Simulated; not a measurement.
# Ge3SiNi4Pr2, PBE +U: a self-consistent calculation at fixed positions

Program: an electronic-structure code (development build), plane waves with its own PAW datasets. The cell is a crystal's, with a point defect. It was generated, and needn't be a real material.

## Input

Lengths are in Å, energies in eV and positions fractional. Keys for the starting density, mixing and convergence are left out.

```yaml
crystal:
  lattice:
    - [-2.329121, 6.268927, 5.178618]
    - [4.227885, -0.067372, -0.095893]
    - [2.194376, 1.932827, -5.037575]
  atoms:
    - { symbol: Ge, position: [0.177231, 0.336672, 0.45277] }
    - { symbol: Ge, position: [0.681072, 0.377132, 0.943031] }
    - { symbol: Ge, position: [0.318189, 0.626769, 0.050259] }
    - { symbol: Si, position: [0.802224, 0.629132, 0.537103] }
    - { symbol: Ni, position: [0.119469, 0.747595, 0.618812] }
    - { symbol: Ni, position: [0.618806, 0.767226, 0.105772] }
    - { symbol: Ni, position: [0.380451, 0.255617, 0.874432] }
    - { symbol: Ni, position: [0.886585, 0.261738, 0.365395] }
    - { symbol: Pr, position: [0.004511, 0.984905, 0.997287] }
    - { symbol: Pr, position: [0.50356, 0.990964, 0.50812] }
kpoints:
  mp_grid: { grid: [3, 5, 4], shift: [0.5, 0.0, 0.0] }
magnetization:
  spin_polarized: false
scf:
  occupations: { method: fermi_dirac }
hamiltonian:
  pseudopotentials: { kind: paw }
  xc: pbe
  hubbard:
    projectors: all-electron-ortho-atomic
    sites:
      - { species: Ni, l: d, u: 5.46, j: 0.99 }
      - { species: Pr, l: f, u: 6.34, j: 0.86 }
basis:
  ecutwfc: 420
```

## Result

- Free energy: -50741.3343 eV per cell, -5074.1334 eV per atom (its zero depends on the PAW datasets)
- Energy extrapolated to zero smearing: -50741.2256 eV per cell
- Valence electrons: 144
- k-points at the start of the run: 31
- Spin: not polarised

Electrons near each atom are the smooth valence density's integral over a sphere (radii in Å: Ge 1.40, Si 1.40, Ni 1.38, Pr 1.40). The spheres may overlap, only waves up to 11 Å⁻¹ are summed, and the values aren't ionic charges.

| Atom | Electrons |
|---|---|
| Ge 1 | 13.25 |
| Ge 2 | 13.23 |
| Ge 3 | 13.17 |
| Si 4 | 3.41 |
| Ni 5 | 17.88 |
| Ni 6 | 17.91 |
| Ni 7 | 17.89 |
| Ni 8 | 17.88 |
| Pr 9 | 10.35 |
| Pr 10 | 10.36 |

Eigenvalues of the Hubbard occupation matrices (for one spin):

- Ni 5 3d: 0.89 0.89 0.90 0.91 0.92
- Ni 6 3d: 0.88 0.89 0.90 0.91 0.93
- Ni 7 3d: 0.89 0.89 0.90 0.91 0.92
- Ni 8 3d: 0.89 0.89 0.90 0.91 0.93
- Pr 9 4f: 0.00 0.01 0.01 0.01 0.01 0.01 0.99
- Pr 10 4f: 0.00 0.01 0.01 0.01 0.01 0.01 0.99

Long-wave Fourier components of the smooth valence density, as its integral over the cell times exp(-iG·r), in electrons:

| h k l | d, Å | Re | Im |
|---|---|---|---|
| 1 0 0 | 7.676 | -3.69 | -9.21 |
| 0 0 1 | 5.102 | 10.2 | -1.42 |
| 1 0 -1 | 5.019 | -50.6 | 13.3 |
| 1 -1 -1 | 3.956 | -9.63 | -6.90 |
| 2 0 0 | 3.838 | -2.04 | -8.49 |
| 0 1 0 | 3.832 | -7.85 | -6.73 |
| 1 0 1 | 3.751 | -13.0 | 5.18 |
| 1 -1 0 | 3.699 | -2.33 | 8.34 |
| 0 1 1 | 3.661 | -5.63 | 8.98 |
| 2 0 -1 | 3.653 | -10.3 | 6.08 |
| 2 -1 -1 | 3.388 | 8.53 | 1.33 |
| 1 1 0 | 3.210 | 5.61 | 0.87 |
| 2 -1 0 | 2.988 | -13.8 | -3.82 |
| 1 1 1 | 2.896 | -14.3 | 2.90 |

This state isn't known to be the ground state.
